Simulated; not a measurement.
# O6W2, PBEsol: a self-consistent calculation at fixed positions

Program: an electronic-structure code (development build), plane waves with its own PAW datasets. The cell is strained, with displaced atoms. It was generated, and needn't be a real material.

## Input

Lengths are in Å, energies in eV and positions fractional. Keys for the starting density, mixing and convergence are left out.

```yaml
crystal:
  lattice:
    - [5.62781407, 0.11502525, 0.09448424]
    - [0.11502525, 5.48124125, -0.06929373]
    - [0.06366382, -0.04669036, 3.68934277]
  atoms:
    - { symbol: O, position: [0.25130104, 0.25587789, 0.47281311] }
    - { symbol: O, position: [0.74800185, 0.76007337, 0.52837707] }
    - { symbol: W, position: [0.24745522, 0.24457033, 0.93312082] }
    - { symbol: W, position: [0.74483901, 0.74820477, 0.07912837] }
    - { symbol: O, position: [0.98942603, 0.99852993, 0.99488257] }
    - { symbol: O, position: [0.49178022, 0.99853205, 0.00323613] }
    - { symbol: O, position: [0.49921918, 0.49891701, 0.99617274] }
    - { symbol: O, position: [0.00071021, 0.4965761, 0.98801009] }
kpoints:
  mp_grid: { grid: [3, 4, 5], shift: [0.0, 0.5, 0.0] }
magnetization:
  spin_polarized: false
scf:
  occupations: { method: cold, width: 0.2716 }
  lower_state_search: "off"
hamiltonian:
  pseudopotentials: { kind: paw }
  xc: pbesol
basis:
  ecutwfc: 420
```

## Result

- Free energy: -23878.7645 eV per cell, -2984.8456 eV per atom (its zero depends on the PAW datasets)
- Energy extrapolated to zero smearing: -23878.7645 eV per cell
- Valence electrons: 64
- k-points at the start of the run: 30
- Spin: not polarised

Electrons near each atom are the smooth valence density's integral over a sphere (radii in Å: O 0.95, W 1.40). The spheres may overlap, only waves up to 11 Å⁻¹ are summed, and the values aren't ionic charges.

| Atom | Electrons |
|---|---|
| O 1 | 5.92 |
| O 2 | 5.96 |
| W 3 | 13.55 |
| W 4 | 13.59 |
| O 5 | 5.64 |
| O 6 | 5.74 |
| O 7 | 5.64 |
| O 8 | 5.73 |

Long-wave Fourier components of the smooth valence density, as its integral over the cell times exp(-iG·r), in electrons:

| h k l | d, Å | Re | Im |
|---|---|---|---|
| 1 0 0 | 5.622 | -0.30 | 0.01 |
| 0 1 0 | 5.476 | 0.39 | -0.07 |
| 1 1 0 | 4.008 | -28.3 | -0.31 |
| 1 -1 0 | 3.843 | 27.6 | 0.75 |
| 0 0 1 | 3.687 | 25.4 | -0.01 |
| 1 0 1 | 3.133 | 4.99 | 0.42 |
| 0 1 -1 | 3.096 | -4.93 | -0.08 |
| 1 0 -1 | 3.035 | -4.87 | -0.82 |
| 0 1 1 | 3.022 | 4.90 | -0.44 |
| 2 0 0 | 2.811 | -4.65 | 0.33 |
| 0 2 0 | 2.738 | -4.38 | 0.64 |
| 1 1 1 | 2.721 | -3.14 | -0.47 |
| 1 -1 1 | 2.719 | 3.11 | -0.68 |
| 1 1 -1 | 2.706 | -3.07 | -1.30 |

This state isn't known to be the ground state.
